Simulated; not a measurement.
# NaDySe2, r2SCAN: a self-consistent calculation at fixed positions

Program: an electronic-structure code (development build), plane waves with its own PAW datasets. The cell is a known structure type with other elements put in, at an estimated volume. It was generated, and needn't be a real material.

## Input

Lengths are in Å, energies in eV and positions fractional. Keys for the starting density, mixing and convergence are left out.

```yaml
crystal:
  lattice:
    - [2.083303, 3.60838519, 0.0]
    - [-2.083303, 3.60838519, 0.0]
    - [0.0, -2.40558641, 7.11141422]
  atoms:
    - { symbol: Na, position: [0.0, 0.0, 0.0] }
    - { symbol: Dy, position: [0.5, 0.5, 0.5] }
    - { symbol: Se, position: [0.24238, 0.24238, 0.72714] }
    - { symbol: Se, position: [0.75762, 0.75762, 0.27286] }
kpoints:
  mp_grid: { grid: [5, 5, 3], shift: [0.5, 0.5, 0.5] }
magnetization:
  spin_polarized: false
scf:
  occupations: { method: gaussian, width: 0.1702 }
  lower_state_search: standard
hamiltonian:
  pseudopotentials: { kind: paw }
  xc: r2scan
basis:
  ecutwfc: 500
```

## Result

- Free energy: -23065.7699 eV per cell, -5766.4425 eV per atom (its zero depends on the PAW datasets)
- Energy extrapolated to zero smearing: -23065.6890 eV per cell
- Valence electrons: 61
- k-points at the start of the run: 24
- Spin: not polarised

Electrons near each atom are the smooth valence density's integral over a sphere (radii in Å: Na 1.40, Dy 1.40, Se 1.40). The spheres may overlap, only waves up to 11 Å⁻¹ are summed, and the values aren't ionic charges.

| Atom | Electrons |
|---|---|
| Na 1 | 8.22 |
| Dy 2 | 17.70 |
| Se 3 | 15.10 |
| Se 4 | 15.10 |

Long-wave Fourier components of the smooth valence density, as its integral over the cell times exp(-iG·r), in electrons:

| h k l | d, Å | Re | Im |
|---|---|---|---|
| 0 0 1 | 7.111 | -13.9 | 0.00 |
| 0 1 0 | 3.558 | -5.73 | 0.00 |
| 1 1 -1 | 3.558 | -5.71 | 0.00 |
| 1 0 0 | 3.558 | -5.73 | 0.00 |
| 0 0 2 | 3.556 | -2.18 | 0.00 |
| 0 1 -1 | 3.418 | -2.99 | 0.00 |
| 1 1 0 | 3.418 | -2.97 | 0.00 |
| 1 0 -1 | 3.418 | -2.99 | 0.00 |
| 0 1 1 | 2.989 | 40.6 | 0.00 |
| 1 1 -2 | 2.989 | 40.6 | 0.00 |
| 1 0 1 | 2.989 | 40.6 | 0.00 |
| 0 1 -2 | 2.755 | -0.48 | 0.00 |
| 1 0 -2 | 2.755 | -0.48 | 0.00 |
| 1 1 1 | 2.755 | -0.47 | 0.00 |

This state isn't known to be the ground state.
